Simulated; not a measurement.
# Gd2Mg6, r2SCAN: a self-consistent calculation at fixed positions

Program: an electronic-structure code (development build), plane waves with its own PAW datasets. The cell matches entry 1523327 of the Crystallography Open Database, at 1.049 times its volume per atom.

## Input

Lengths are in Å, energies in eV and positions fractional. Keys for the starting density, mixing and convergence are left out.

```yaml
crystal:
  lattice:
    - [0.0, 3.71335062, 3.71335062]
    - [3.71335062, 0.0, 3.71335062]
    - [7.42670123, 7.42670123, 0.0]
  atoms:
    - { symbol: Gd, position: [0.0, 0.0, 0.0] }
    - { symbol: Gd, position: [0.0, 0.0, 0.5] }
    - { symbol: Mg, position: [0.5, 0.5, 0.25] }
    - { symbol: Mg, position: [0.5, 0.5, 0.75] }
    - { symbol: Mg, position: [0.25, 0.25, 0.125] }
    - { symbol: Mg, position: [0.25, 0.25, 0.625] }
    - { symbol: Mg, position: [0.75, 0.75, 0.375] }
    - { symbol: Mg, position: [0.75, 0.75, 0.875] }
kpoints:
  mp_grid: { grid: [4, 4, 2], shift: [0.0, 0.0, 0.5] }
magnetization:
  spin_polarized: true
scf:
  occupations: { method: fermi_dirac }
hamiltonian:
  pseudopotentials: { kind: paw }
  xc: r2scan
basis:
  ecutwfc: 500
```

## Result

- Free energy: -30251.7015 eV per cell, -3781.4627 eV per atom (its zero depends on the PAW datasets)
- Energy extrapolated to zero smearing: -30251.6387 eV per cell
- Valence electrons: 96
- k-points at the start of the run: 16 (the crystal's symmetry wasn't imposed)
- Spin: collinear
- Total spin moment of the cell: about 0.0 μB

Electrons near each atom are the smooth valence density's integral over a sphere (radii in Å: Gd 1.40, Mg 1.40). The spheres may overlap, only waves up to 11 Å⁻¹ are summed, and the values aren't ionic charges. The spin moments are the program's own, from other spheres that don't overlap.

| Atom | Electrons | Spin moment, μB |
|---|---|---|
| Gd 1 | 15.72 | -7.45 |
| Gd 2 | 15.72 | 7.45 |
| Mg 3 | 8.81 | 0.00 |
| Mg 4 | 8.81 | 0.00 |
| Mg 5 | 8.92 | -0.01 |
| Mg 6 | 8.92 | 0.01 |
| Mg 7 | 8.92 | 0.01 |
| Mg 8 | 8.92 | -0.01 |

Long-wave Fourier components of the smooth valence density, as its integral over the cell times exp(-iG·r), in electrons:

| h k l | d, Å | Re | Im |
|---|---|---|---|
| 1 0 0 | 4.288 | 10.1 | 0.00 |
| 0 1 0 | 4.288 | 10.1 | 0.00 |
| 1 1 2 | 4.288 | 10.1 | 0.00 |
| 0 0 2 | 4.288 | 10.1 | 0.00 |
| 1 1 0 | 3.713 | 8.74 | 0.00 |
| 0 1 2 | 3.713 | 8.74 | 0.00 |
| 1 0 2 | 3.713 | 8.74 | 0.00 |
| 1 -1 0 | 2.626 | 58.0 | 0.00 |
| 2 1 2 | 2.626 | 58.0 | 0.00 |
| 1 2 2 | 2.626 | 58.0 | 0.00 |
| 1 0 -2 | 2.626 | 58.0 | 0.00 |
| 0 1 -2 | 2.626 | 58.0 | 0.00 |
| 1 1 4 | 2.626 | 58.0 | 0.00 |
| 2 2 2 | 2.239 | 3.15 | 0.00 |

This state isn't known to be the ground state.
